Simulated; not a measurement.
# O12W2Ba4Ni2, PBE +U: a self-consistent calculation at fixed positions

Program: an electronic-structure code (development build), plane waves with its own PAW datasets. The cell matches entry 1537303 of the Crystallography Open Database, at 0.968 times its volume per atom.

## Input

Lengths are in Å, energies in eV and positions fractional. Keys for the starting density, mixing and convergence are left out.

```yaml
crystal:
  lattice:
    - [0.0, 3.98912249, 3.98912249]
    - [7.97824497, 0.0, 7.97824497]
    - [3.98912249, 3.98912249, 0.0]
  atoms:
    - { symbol: O, position: [0.77, 0.115, 0.23] }
    - { symbol: O, position: [0.77, 0.615, 0.23] }
    - { symbol: O, position: [0.23, 0.385, 0.23] }
    - { symbol: O, position: [0.23, 0.885, 0.23] }
    - { symbol: O, position: [0.23, 0.385, 0.77] }
    - { symbol: O, position: [0.23, 0.885, 0.77] }
    - { symbol: O, position: [0.77, 0.115, 0.77] }
    - { symbol: O, position: [0.77, 0.615, 0.77] }
    - { symbol: O, position: [0.23, 0.115, 0.77] }
    - { symbol: O, position: [0.23, 0.615, 0.77] }
    - { symbol: O, position: [0.77, 0.385, 0.23] }
    - { symbol: O, position: [0.77, 0.885, 0.23] }
    - { symbol: W, position: [0.0, 0.0, 0.0], spin: 1.0 }
    - { symbol: W, position: [0.0, 0.5, 0.0], spin: -1.0 }
    - { symbol: Ba, position: [0.25, 0.125, 0.25] }
    - { symbol: Ba, position: [0.25, 0.625, 0.25] }
    - { symbol: Ba, position: [0.75, 0.375, 0.75] }
    - { symbol: Ba, position: [0.75, 0.875, 0.75] }
    - { symbol: Ni, position: [0.5, 0.25, 0.5], spin: 2.0 }
    - { symbol: Ni, position: [0.5, 0.75, 0.5], spin: -2.0 }
kpoints:
  mp_grid: { grid: [4, 2, 4], shift: [0.0, 0.5, 0.0] }
magnetization:
  spin_polarized: true
scf:
  occupations: { method: fermi_dirac }
hamiltonian:
  pseudopotentials: { kind: paw }
  xc: pbe
  hubbard:
    projectors: all-electron-ortho-atomic
    sites: [{ species: Ni, l: d, u: 5.5, j: 0.68 }]
basis:
  ecutwfc: 420
```

## Result

- Free energy: -63069.1126 eV per cell, -3153.4556 eV per atom (its zero depends on the PAW datasets)
- Energy extrapolated to zero smearing: -63069.1126 eV per cell
- Valence electrons: 176
- k-points at the start of the run: 16 (the crystal's symmetry wasn't imposed)
- Spin: collinear
- Total spin moment of the cell: about 0.0 μB

Electrons near each atom are the smooth valence density's integral over a sphere (radii in Å: O 0.95, W 1.40, Ba 1.40, Ni 1.38). The spheres may overlap, only waves up to 11 Å⁻¹ are summed, and the values aren't ionic charges. The spin moments are the program's own, from other spheres that don't overlap.

| Atom | Electrons | Spin moment, μB |
|---|---|---|
| O 1 | 5.82 | 0.03 |
| O 2 | 5.82 | -0.03 |
| O 3 | 5.82 | 0.03 |
| O 4 | 5.82 | -0.03 |
| O 5 | 5.82 | 0.03 |
| O 6 | 5.82 | -0.03 |
| O 7 | 5.82 | 0.03 |
| O 8 | 5.82 | -0.03 |
| O 9 | 5.82 | 0.03 |
| O 10 | 5.82 | -0.03 |
| O 11 | 5.82 | 0.03 |
| O 12 | 5.82 | -0.03 |
| W 13 | 14.56 | 0.00 |
| W 14 | 14.56 | 0.00 |
| Ba 15 | 7.43 | 0.00 |
| Ba 16 | 7.43 | 0.00 |
| Ba 17 | 7.43 | 0.00 |
| Ba 18 | 7.43 | 0.00 |
| Ni 19 | 17.24 | 1.72 |
| Ni 20 | 17.24 | -1.72 |

Long-wave Fourier components of the smooth valence density, as its integral over the cell times exp(-iG·r), in electrons:

| h k l | d, Å | Re | Im |
|---|---|---|---|
| 0 0 1 | 4.606 | -2.80 | 0.00 |
| 1 0 0 | 4.606 | -2.80 | 0.00 |
| 1 2 1 | 4.606 | -2.80 | 0.00 |
| 0 2 0 | 4.606 | -2.80 | 0.00 |
| 1 0 1 | 3.989 | 48.7 | 0.00 |
| 1 2 0 | 3.989 | 48.7 | 0.00 |
| 0 2 1 | 3.989 | 48.7 | 0.00 |
| 1 0 -1 | 2.821 | 35.2 | 0.00 |
| 1 2 2 | 2.821 | 35.2 | 0.00 |
| 2 2 1 | 2.821 | 35.2 | 0.00 |
| 0 2 -1 | 2.821 | 35.2 | 0.00 |
| 1 -2 0 | 2.821 | 35.2 | 0.00 |
| 1 4 1 | 2.821 | 35.2 | 0.00 |
| 2 2 2 | 2.405 | -14.9 | 0.00 |

This state isn't known to be the ground state.
